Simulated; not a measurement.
# Th2H4, a composed functional: a self-consistent calculation at fixed positions

Program: an electronic-structure code (development build), plane waves with its own PAW datasets. The cell is disordered. It was generated, and needn't be a real material.

## Input

Lengths are in Å, energies in eV and positions fractional. Keys for the starting density, mixing and convergence are left out.

```yaml
crystal:
  lattice:
    - [4.381437, -0.048276, -0.494296]
    - [1.24957, 4.821144, 0.168468]
    - [-0.229452, -0.450323, 4.037592]
  atoms:
    - { symbol: Th, position: [0.866169, 0.543109, 0.585729] }
    - { symbol: Th, position: [0.219965, 0.004048, 0.093616] }
    - { symbol: H, position: [0.416429, 0.324047, 0.767917] }
    - { symbol: H, position: [0.426534, 0.393624, 0.285088] }
    - { symbol: H, position: [0.703092, 0.028433, 0.565264] }
    - { symbol: H, position: [0.586502, 0.580739, 0.039247] }
kpoints:
  mp_grid: { grid: [4, 4, 5], shift: [0.5, 0.5, 0.5] }
magnetization:
  spin_polarized: false
scf:
  occupations: { method: fermi_dirac, width: 0.085 }
  lower_state_search: "off"
hamiltonian:
  pseudopotentials: { kind: paw }
  xc: { exchange: r2scan, correlation: pbe }
basis:
  ecutwfc: 500
```

## Result

- Free energy: -26548.1395 eV per cell, -4424.6899 eV per atom (its zero depends on the PAW datasets)
- Energy extrapolated to zero smearing: -26548.0998 eV per cell
- Valence electrons: 28
- k-points at the start of the run: 40
- Spin: not polarised

Electrons near each atom are the smooth valence density's integral over a sphere (radii in Å: Th 1.40, H 0.66). The spheres may overlap, only waves up to 11 Å⁻¹ are summed, and the values aren't ionic charges.

| Atom | Electrons |
|---|---|
| Th 1 | 8.56 |
| Th 2 | 8.51 |
| H 3 | 0.61 |
| H 4 | 0.63 |
| H 5 | 0.60 |
| H 6 | 0.66 |

Long-wave Fourier components of the smooth valence density, as its integral over the cell times exp(-iG·r), in electrons:

| h k l | d, Å | Re | Im |
|---|---|---|---|
| 0 1 0 | 4.838 | -0.80 | 0.76 |
| 1 0 0 | 4.238 | 3.01 | -1.12 |
| 0 0 1 | 4.007 | -0.25 | -0.06 |
| 1 1 0 | 3.615 | -3.04 | -6.42 |
| 0 1 -1 | 3.166 | 5.97 | 3.00 |
| 1 0 -1 | 3.158 | 1.81 | -7.32 |
| 0 1 1 | 3.012 | 4.74 | -3.76 |
| 1 1 -1 | 2.938 | 4.80 | -0.30 |
| 1 -1 0 | 2.883 | 0.96 | -6.35 |
| 1 0 1 | 2.715 | -4.36 | -3.67 |
| 1 1 1 | 2.486 | 1.10 | -3.66 |
| 1 -1 -1 | 2.425 | 2.20 | 0.50 |
| 0 2 0 | 2.419 | 4.61 | -0.72 |
| 1 2 0 | 2.338 | 3.01 | -0.86 |

This state isn't known to be the ground state.
